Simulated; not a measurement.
# NSm, PBE with spin-orbit coupling: a self-consistent calculation at fixed positions

Program: an electronic-structure code (development build), plane waves with its own PAW datasets. The cell is a known structure type with other elements put in, then strained and with its atoms displaced. It was generated, and needn't be a real material.

## Input

Lengths are in Å, energies in eV and positions fractional. Keys for the starting density, mixing and convergence are left out.

```yaml
crystal:
  lattice:
    - [-0.097026, 2.523823, 2.539875]
    - [2.460762, -0.035854, 2.478703]
    - [2.484859, 2.486748, -0.059951]
  atoms:
    - { symbol: "N", position: [0.457208, 0.48165, 0.526922] }
    - { symbol: Sm, position: [0.022474, 0.05468, 0.020082], spin: 5, spin_axis: [0.70674, 0.70727, -0.01705] }
kpoints:
  mp_grid: { grid: [6, 6, 6], shift: [0.5, 0.5, 0.0] }
magnetization:
  noncollinear: true
  spin_orbit: true
scf:
  occupations: { method: cold, width: 0.1978 }
hamiltonian:
  pseudopotentials: { kind: paw_fr }
  xc: pbe
basis:
  ecutwfc: 420
```

## Result

- Free energy: -8639.1575 eV per cell, -4319.5788 eV per atom (its zero depends on the PAW datasets)
- Energy extrapolated to zero smearing: -8639.1488 eV per cell
- Valence electrons: 21
- k-points at the start of the run: 216
- Spin: spinor wavefunctions
- Total spin moment of the cell: about (2.5, 2.1, 3.7) μB

Electrons near each atom are the smooth valence density's integral over a sphere (radii in Å: N 1.02, Sm 1.40). The spheres may overlap, only waves up to 11 Å⁻¹ are summed, and the values aren't ionic charges. The spin moments are the program's own, under a smooth weight round each atom that overlaps its neighbours', so an atom can show some of a neighbour's spin and they needn't add up to the total.

| Atom | Electrons | Spin moment (x, y, z), μB |
|---|---|---|
| N 1 | 4.80 | -0.06, -0.05, -0.10 |
| Sm 2 | 13.88 | 2.44, 2.04, 3.64 |

Long-wave Fourier components of the smooth valence density, as the integral over the cell of the density times exp(-iG·r), in electrons:

| h k l | d, Å | Re | Im |
|---|---|---|---|
| 1 0 0 | 2.994 | 5.21 | -2.16 |
| 0 0 1 | 2.936 | 5.05 | -0.49 |
| 0 1 0 | 2.899 | 4.54 | -3.23 |
| 1 1 1 | 2.844 | 3.50 | -5.46 |
| 1 1 0 | 2.537 | 9.16 | -2.21 |
| 1 0 1 | 2.522 | 9.89 | -1.59 |
| 0 1 1 | 2.518 | 9.36 | -3.39 |
| 1 0 -1 | 1.832 | 5.78 | 0.65 |
| 1 -1 0 | 1.808 | 5.68 | 1.09 |
| 0 1 -1 | 1.789 | 5.48 | -0.42 |
| 2 1 1 | 1.788 | 4.37 | -2.01 |
| 1 1 2 | 1.757 | 4.42 | -2.55 |
| 1 2 1 | 1.746 | 3.65 | -2.63 |
| 1 -1 -1 | 1.552 | 1.70 | 0.62 |

This state isn't known to be the ground state. An open f shell has many self-consistent states, and a run often ends in a higher one.
